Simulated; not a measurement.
# ScKP2Se7, r2SCAN: a self-consistent calculation at fixed positions

Program: an electronic-structure code (development build), plane waves with its own PAW datasets. The cell is a known structure type with other elements put in, at an estimated volume. It was generated, and needn't be a real material.

## Input

Lengths are in Å, energies in eV and positions fractional. Keys for the starting density, mixing and convergence are left out.

```yaml
crystal:
  lattice:
    - [4.536389, 5.106568, 0.0]
    - [4.536389, -5.106568, 0.0]
    - [0.93283, 0.0, -6.653466]
  atoms:
    - { symbol: Sc, position: [0.5, 0.5, 0.0] }
    - { symbol: K, position: [0.0962, 0.9038, 0.5] }
    - { symbol: P, position: [0.0484, 0.3548, 0.9204] }
    - { symbol: P, position: [0.6452, 0.9516, 0.0796] }
    - { symbol: Se, position: [0.8191, 0.4725, 0.769] }
    - { symbol: Se, position: [0.5275, 0.1809, 0.231] }
    - { symbol: Se, position: [0.5124, 0.8556, 0.8219] }
    - { symbol: Se, position: [0.1444, 0.4876, 0.1781] }
    - { symbol: Se, position: [0.3128, 0.3676, 0.7164] }
    - { symbol: Se, position: [0.6324, 0.6872, 0.2836] }
    - { symbol: Se, position: [0.9772, 0.0228, 0.0] }
kpoints:
  mp_grid: { grid: [3, 3, 3], shift: [0.0, 0.0, 0.5] }
magnetization:
  spin_polarized: false
scf:
  occupations: { method: fermi_dirac }
  lower_state_search: "off"
hamiltonian:
  pseudopotentials: { kind: paw }
  xc: r2scan
basis:
  ecutwfc: 500
```

## Result

- Free energy: -43556.3750 eV per cell, -3959.6705 eV per atom (its zero depends on the PAW datasets)
- Energy extrapolated to zero smearing: -43556.3749 eV per cell
- Valence electrons: 142
- k-points at the start of the run: 10
- Spin: not polarised

Electrons near each atom are the smooth valence density's integral over a sphere (radii in Å: Sc 1.40, K 1.40, P 1.39, Se 1.40). The spheres may overlap, only waves up to 11 Å⁻¹ are summed, and the values aren't ionic charges.

| Atom | Electrons |
|---|---|
| Sc 1 | 9.80 |
| K 2 | 7.79 |
| P 3 | 5.26 |
| P 4 | 5.26 |
| Se 5 | 15.23 |
| Se 6 | 15.23 |
| Se 7 | 15.21 |
| Se 8 | 15.21 |
| Se 9 | 15.21 |
| Se 10 | 15.21 |
| Se 11 | 15.17 |

Long-wave Fourier components of the smooth valence density, as its integral over the cell times exp(-iG·r), in electrons:

| h k l | d, Å | Re | Im |
|---|---|---|---|
| 0 1 0 | 6.746 | -16.8 | -2.41 |
| 1 0 0 | 6.746 | -16.8 | 2.41 |
| 0 0 1 | 6.654 | 33.5 | 0.00 |
| 1 -1 0 | 5.107 | 16.9 | 13.3 |
| 0 1 1 | 5.005 | 3.31 | -10.8 |
| 1 0 1 | 5.005 | 3.31 | 10.8 |
| 0 1 -1 | 4.508 | -2.96 | 0.34 |
| 1 0 -1 | 4.508 | -2.96 | -0.34 |
| 1 1 0 | 4.492 | -13.2 | 0.00 |
| 1 -1 1 | 4.051 | 3.28 | 18.7 |
| 1 -1 -1 | 4.051 | 3.28 | 18.7 |
| 1 1 1 | 3.989 | 24.5 | 0.00 |
| 1 1 -1 | 3.504 | -14.0 | 0.00 |
| 0 2 0 | 3.373 | 23.9 | 16.4 |

This state isn't known to be the ground state.
